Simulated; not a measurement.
# ZnP2K4, PBEsol: a self-consistent calculation at fixed positions

Program: an electronic-structure code (development build), plane waves with its own PAW datasets. The cell is a slab in vacuum. It was generated, and needn't be a real material.

## Input

Lengths are in Å, energies in eV and positions fractional. Keys for the starting density, mixing and convergence are left out.

```yaml
crystal:
  lattice:
    - [9.775918, 0.0, 0.0]
    - [3.043836, 10.566543, 0.0]
    - [0.0, 0.0, 14.983572]
  atoms:
    - { symbol: Zn, position: [0.566838, 0.897739, 0.1489] }
    - { symbol: P, position: [0.00581, 0.196685, 0.063294] }
    - { symbol: P, position: [0.659642, 0.691973, 0.060303] }
    - { symbol: K, position: [0.699996, 0.134559, 0.036336] }
    - { symbol: K, position: [0.971242, 0.750834, 0.098339] }
    - { symbol: K, position: [0.353515, 0.624016, 0.021921] }
    - { symbol: K, position: [0.310457, 0.263654, 0.111709] }
kpoints:
  mp_grid: { grid: [2, 2, 1], shift: [0.5, 0.0, 0.0] }
magnetization:
  spin_polarized: false
scf:
  occupations: { method: cold, width: 0.0398 }
  lower_state_search: "off"
hamiltonian:
  pseudopotentials: { kind: paw }
  xc: pbesol
basis:
  ecutwfc: 420
```

## Result

- Free energy: -10818.7619 eV per cell, -1545.5374 eV per atom (its zero depends on the PAW datasets)
- Energy extrapolated to zero smearing: -10818.7569 eV per cell
- Valence electrons: 58
- k-points at the start of the run: 2
- Spin: not polarised

Electrons near each atom are the smooth valence density's integral over a sphere (radii in Å: Zn 1.40, P 1.39, K 1.40). The spheres may overlap, only waves up to 11 Å⁻¹ are summed, and the values aren't ionic charges.

| Atom | Electrons |
|---|---|
| Zn 1 | 10.90 |
| P 2 | 3.92 |
| P 3 | 4.03 |
| K 4 | 7.80 |
| K 5 | 7.79 |
| K 6 | 7.79 |
| K 7 | 7.79 |

Long-wave Fourier components of the smooth valence density, as its integral over the cell times exp(-iG·r), in electrons:

| h k l | d, Å | Re | Im |
|---|---|---|---|
| 0 0 1 | 14.984 | 46.8 | -27.0 |
| 0 1 0 | 10.566 | 8.21 | 6.47 |
| 1 0 0 | 9.394 | -10.7 | 4.03 |
| 0 1 1 | 8.635 | 8.63 | -3.22 |
| 0 1 -1 | 8.635 | 0.16 | 11.5 |
| 1 1 0 | 8.245 | -9.31 | 8.05 |
| 1 0 1 | 7.959 | -5.01 | 9.11 |
| 1 0 -1 | 7.959 | -9.25 | -3.15 |
| 0 0 2 | 7.492 | 21.6 | -37.8 |
| 1 1 1 | 7.223 | 0.31 | 19.8 |
| 1 1 -1 | 7.223 | -6.13 | -5.15 |
| 1 -1 0 | 6.218 | 1.17 | 15.3 |
| 0 1 2 | 6.112 | 1.25 | -9.00 |
| 0 1 -2 | 6.112 | -8.09 | 7.83 |

This state isn't known to be the ground state.
